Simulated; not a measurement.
# Cr2Cu4O8, PBE +U: a self-consistent calculation at fixed positions

Program: an electronic-structure code (development build), plane waves with its own PAW datasets. The cell is a known structure type with other elements put in, at an estimated volume. It was generated, and needn't be a real material.

## Input

Lengths are in Å, energies in eV and positions fractional. Keys for the starting density, mixing and convergence are left out.

```yaml
crystal:
  lattice:
    - [0.0, 4.17803864, 4.17803864]
    - [4.17803864, 0.0, 4.17803864]
    - [4.17803864, 4.17803864, 0.0]
  atoms:
    - { symbol: Cr, position: [0.125, 0.125, 0.125], spin: 3.0 }
    - { symbol: Cr, position: [0.875, 0.875, 0.875], spin: -3.0 }
    - { symbol: Cu, position: [0.5, 0.5, 0.5], spin: 1.0 }
    - { symbol: Cu, position: [0.0, 0.5, 0.5], spin: -1.0 }
    - { symbol: Cu, position: [0.5, 0.5, 0.0], spin: 1.0 }
    - { symbol: Cu, position: [0.5, 0.0, 0.5], spin: -1.0 }
    - { symbol: O, position: [0.2613, 0.2613, 0.2613], spin: 0.0 }
    - { symbol: O, position: [0.2839, 0.7387, 0.7387], spin: 0.0 }
    - { symbol: O, position: [0.2613, 0.2613, 0.7161], spin: 0.0 }
    - { symbol: O, position: [0.7387, 0.2839, 0.7387], spin: 0.0 }
    - { symbol: O, position: [0.7161, 0.2613, 0.2613], spin: 0.0 }
    - { symbol: O, position: [0.7387, 0.7387, 0.7387], spin: 0.0 }
    - { symbol: O, position: [0.2613, 0.7161, 0.2613], spin: 0.0 }
    - { symbol: O, position: [0.7387, 0.7387, 0.2839], spin: 0.0 }
kpoints:
  mp_grid: { grid: [4, 4, 4], shift: [0.0, 0.0, 0.0] }
magnetization:
  spin_polarized: true
scf:
  occupations: { method: fermi_dirac, width: 0.0127 }
hamiltonian:
  pseudopotentials: { kind: paw }
  xc: pbe
  hubbard:
    projectors: all-electron-ortho-atomic
    sites:
      - { species: Cr, l: d, u: 4.6, j: 0.68 }
      - { species: Cu, l: d, u: 2.34, j: 0.42 }
basis:
  ecutwfc: 420
```

## Result

- Free energy: -37780.6816 eV per cell, -2698.6201 eV per atom (its zero depends on the PAW datasets)
- Energy extrapolated to zero smearing: -37780.6808 eV per cell
- Valence electrons: 152
- k-points at the start of the run: 36 (the crystal's symmetry wasn't imposed)
- Spin: collinear
- Total spin moment of the cell: about 0.0 μB

Electrons near each atom are the smooth valence density's integral over a sphere (radii in Å: Cr 1.40, Cu 1.40, O 0.95). The spheres may overlap, only waves up to 11 Å⁻¹ are summed, and the values aren't ionic charges. The spin moments are the program's own, from other spheres that don't overlap.

| Atom | Electrons | Spin moment, μB |
|---|---|---|
| Cr 1 | 13.44 | -2.58 |
| Cr 2 | 13.44 | -2.57 |
| Cu 3 | 19.22 | 0.80 |
| Cu 4 | 19.22 | 0.80 |
| Cu 5 | 19.22 | 0.80 |
| Cu 6 | 19.23 | 0.79 |
| O 7 | 5.66 | 0.40 |
| O 8 | 5.66 | 0.40 |
| O 9 | 5.66 | 0.40 |
| O 10 | 5.66 | 0.40 |
| O 11 | 5.66 | 0.40 |
| O 12 | 5.67 | 0.38 |
| O 13 | 5.67 | 0.37 |
| O 14 | 5.67 | 0.38 |

Long-wave Fourier components of the smooth valence density, as its integral over the cell times exp(-iG·r), in electrons:

| h k l | d, Å | Re | Im |
|---|---|---|---|
| 0 1 0 | 4.824 | -21.8 | 0.01 |
| 1 0 0 | 4.824 | -21.9 | 0.00 |
| 1 1 1 | 4.824 | 21.8 | -0.01 |
| 0 0 1 | 4.824 | -21.8 | -0.01 |
| 1 -1 0 | 2.954 | 18.9 | -0.03 |
| 0 1 -1 | 2.954 | 19.0 | 0.05 |
| 1 0 -1 | 2.954 | 19.0 | 0.02 |
| 1 1 2 | 2.954 | -19.0 | 0.00 |
| 1 2 1 | 2.954 | -19.0 | -0.05 |
| 2 1 1 | 2.954 | -19.0 | -0.02 |
| 0 2 1 | 2.519 | -37.0 | -0.07 |
| 1 -1 1 | 2.519 | 37.0 | -0.07 |
| 1 -1 -1 | 2.519 | 37.0 | 0.01 |
| 2 0 1 | 2.519 | -37.0 | -0.01 |

This state isn't known to be the ground state.
